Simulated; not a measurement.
# CoBiCa3, PBE: a self-consistent calculation at fixed positions

Program: an electronic-structure code (development build), plane waves with its own PAW datasets. The cell is a known structure type with other elements put in, then strained and with its atoms displaced. It was generated, and needn't be a real material.

## Input

Lengths are in Å, energies in eV and positions fractional. Keys for the starting density, mixing and convergence are left out.

```yaml
crystal:
  lattice:
    - [4.894566, 0.000419, -0.001367]
    - [0.000419, 4.902052, 0.00301]
    - [-0.001367, 0.00301, 4.896719]
  atoms:
    - { symbol: Co, position: [0.486507, 0.497229, 0.47909] }
    - { symbol: Bi, position: [0.002337, 0.006451, 0.996386] }
    - { symbol: Ca, position: [0.001565, 0.517266, 0.509691] }
    - { symbol: Ca, position: [0.514255, 0.997953, 0.49475] }
    - { symbol: Ca, position: [0.496645, 0.50992, 0.989355] }
kpoints:
  mp_grid: { grid: [4, 4, 4], shift: [0.5, 0.0, 0.5] }
magnetization:
  spin_polarized: false
scf:
  occupations: { method: fermi_dirac }
  lower_state_search: "off"
hamiltonian:
  pseudopotentials: { kind: paw }
  xc: pbe
basis:
  ecutwfc: 420
```

## Result

- Free energy: -22973.1799 eV per cell, -4594.6360 eV per atom (its zero depends on the PAW datasets)
- Energy extrapolated to zero smearing: -22973.1566 eV per cell
- Valence electrons: 62
- k-points at the start of the run: 32
- Spin: not polarised

Electrons near each atom are the smooth valence density's integral over a sphere (radii in Å: Co 1.39, Bi 1.40, Ca 1.40). The spheres may overlap, only waves up to 11 Å⁻¹ are summed, and the values aren't ionic charges.

| Atom | Electrons |
|---|---|
| Co 1 | 17.03 |
| Bi 2 | 12.96 |
| Ca 3 | 8.77 |
| Ca 4 | 8.77 |
| Ca 5 | 8.79 |

Long-wave Fourier components of the smooth valence density, as its integral over the cell times exp(-iG·r), in electrons:

| h k l | d, Å | Re | Im |
|---|---|---|---|
| 0 1 0 | 4.902 | -11.3 | 0.69 |
| 0 0 1 | 4.897 | -11.2 | -1.00 |
| 1 0 0 | 4.895 | -11.3 | -1.01 |
| 0 1 1 | 3.466 | 16.3 | 0.46 |
| 1 1 0 | 3.464 | 16.5 | 1.83 |
| 1 -1 0 | 3.463 | 16.6 | 1.71 |
| 1 0 -1 | 3.463 | 16.5 | -1.77 |
| 0 1 -1 | 3.462 | 16.5 | -1.50 |
| 1 0 1 | 3.461 | 16.2 | 2.52 |
| 1 -1 -1 | 2.829 | 11.0 | 1.01 |
| 1 1 1 | 2.829 | 11.4 | -4.11 |
| 1 1 -1 | 2.827 | 11.0 | -1.68 |
| 1 -1 1 | 2.826 | 11.3 | -1.43 |
| 0 2 0 | 2.451 | 31.1 | -1.60 |

This state isn't known to be the ground state.
